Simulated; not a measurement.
# Ba4As2, PBE: a self-consistent calculation at fixed positions

Program: an electronic-structure code (development build), plane waves with its own PAW datasets. The cell matches entry 9008352 of the Crystallography Open Database, at 0.992 times its volume per atom.

## Input

Lengths are in Å, energies in eV and positions fractional. Keys for the starting density, mixing and convergence are left out.

```yaml
crystal:
  lattice:
    - [0.0, 5.115971, 0.0]
    - [5.115971, 0.0, 0.0]
    - [2.557985, 2.557985, -8.656262]
  atoms:
    - { symbol: Ba, position: [0.5, 0.0, 0.0] }
    - { symbol: Ba, position: [0.0, 0.5, 0.0] }
    - { symbol: Ba, position: [0.325, 0.325, 0.35] }
    - { symbol: Ba, position: [0.675, 0.675, 0.65] }
    - { symbol: As, position: [0.136, 0.136, 0.728] }
    - { symbol: As, position: [0.864, 0.864, 0.272] }
kpoints:
  mp_grid: { grid: [4, 4, 2], shift: [0.5, 0.5, 0.5] }
magnetization:
  spin_polarized: false
scf:
  occupations: { method: fermi_dirac }
  lower_state_search: "off"
hamiltonian:
  pseudopotentials: { kind: paw }
  xc: pbe
basis:
  ecutwfc: 420
```

## Result

- Free energy: -33515.4484 eV per cell, -5585.9081 eV per atom (its zero depends on the PAW datasets)
- Energy extrapolated to zero smearing: -33515.3953 eV per cell
- Valence electrons: 70
- k-points at the start of the run: 10
- Spin: not polarised

Electrons near each atom are the smooth valence density's integral over a sphere (radii in Å: Ba 1.40, As 1.40). The spheres may overlap, only waves up to 11 Å⁻¹ are summed, and the values aren't ionic charges.

| Atom | Electrons |
|---|---|
| Ba 1 | 7.43 |
| Ba 2 | 7.43 |
| Ba 3 | 7.35 |
| Ba 4 | 7.35 |
| As 5 | 13.97 |
| As 6 | 13.97 |

Long-wave Fourier components of the smooth valence density, as its integral over the cell times exp(-iG·r), in electrons:

| h k l | d, Å | Re | Im |
|---|---|---|---|
| 0 0 1 | 8.656 | 3.21 | 0.00 |
| 0 1 0 | 4.906 | 11.1 | 0.00 |
| 0 1 1 | 4.906 | 11.1 | 0.00 |
| 1 0 0 | 4.906 | 11.1 | 0.00 |
| 1 0 1 | 4.906 | 11.1 | 0.00 |
| 0 0 2 | 4.328 | -15.8 | 0.00 |
| 0 1 2 | 3.828 | -10.0 | 0.00 |
| 0 1 -1 | 3.828 | -10.0 | 0.00 |
| 1 0 2 | 3.828 | -10.0 | 0.00 |
| 1 0 -1 | 3.828 | -10.0 | 0.00 |
| 1 1 1 | 3.618 | 22.9 | 0.00 |
| 1 -1 0 | 3.618 | 22.9 | 0.00 |
| 1 1 0 | 3.338 | -15.8 | 0.00 |
| 1 1 2 | 3.338 | -15.8 | 0.00 |

This state isn't known to be the ground state.
